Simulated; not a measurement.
# Bi2Se2, PBE: a self-consistent calculation at fixed positions

Program: an electronic-structure code (development build), plane waves with its own PAW datasets. The cell matches entry 4342500 of the Crystallography Open Database, at 1.007 times its volume per atom.

## Input

Lengths are in Å, energies in eV and positions fractional. Keys for the starting density, mixing and convergence are left out.

```yaml
crystal:
  lattice:
    - [3.110571, 2.949629, 0.0]
    - [3.110571, -2.949629, 0.0]
    - [1.070556, 0.0, -17.246568]
  atoms:
    - { symbol: Bi, position: [0.7213, 0.7213, 0.59435] }
    - { symbol: Bi, position: [0.2787, 0.2787, 0.40565] }
    - { symbol: Se, position: [0.2379, 0.2379, 0.5655] }
    - { symbol: Se, position: [0.7621, 0.7621, 0.4345] }
kpoints:
  mp_grid: { grid: [4, 4, 1], shift: [0.0, 0.0, 0.0] }
magnetization:
  spin_polarized: false
scf:
  occupations: { method: fermi_dirac }
  lower_state_search: "off"
hamiltonian:
  pseudopotentials: { kind: paw }
  xc: pbe
basis:
  ecutwfc: 420
```

## Result

- Free energy: -35731.3205 eV per cell, -8932.8301 eV per atom (its zero depends on the PAW datasets)
- Energy extrapolated to zero smearing: -35731.2744 eV per cell
- Valence electrons: 62
- k-points at the start of the run: 7
- Spin: not polarised

Electrons near each atom are the smooth valence density's integral over a sphere (radii in Å: Bi 1.40, Se 1.40). The spheres may overlap, only waves up to 11 Å⁻¹ are summed, and the values aren't ionic charges.

| Atom | Electrons |
|---|---|
| Bi 1 | 12.69 |
| Bi 2 | 12.69 |
| Se 3 | 14.93 |
| Se 4 | 14.93 |

Long-wave Fourier components of the smooth valence density, as its integral over the cell times exp(-iG·r), in electrons:

| h k l | d, Å | Re | Im |
|---|---|---|---|
| 0 0 1 | 17.247 | -53.2 | 0.00 |
| 0 0 2 | 8.623 | 30.9 | 0.00 |
| 0 0 3 | 5.749 | -4.36 | 0.00 |
| 0 0 4 | 4.312 | -17.2 | 0.00 |
| 0 1 0 | 4.277 | -1.78 | 0.00 |
| 1 0 0 | 4.277 | -1.78 | 0.00 |
| 0 1 1 | 4.193 | 0.22 | 0.00 |
| 1 0 1 | 4.193 | 0.22 | 0.00 |
| 0 1 -1 | 4.110 | 2.27 | 0.00 |
| 1 0 -1 | 4.110 | 2.27 | 0.00 |
| 0 1 2 | 3.898 | -0.37 | 0.00 |
| 1 0 2 | 3.898 | -0.37 | 0.00 |
| 0 1 -2 | 3.768 | 0.44 | 0.00 |
| 1 0 -2 | 3.768 | 0.44 | 0.00 |

This state isn't known to be the ground state.
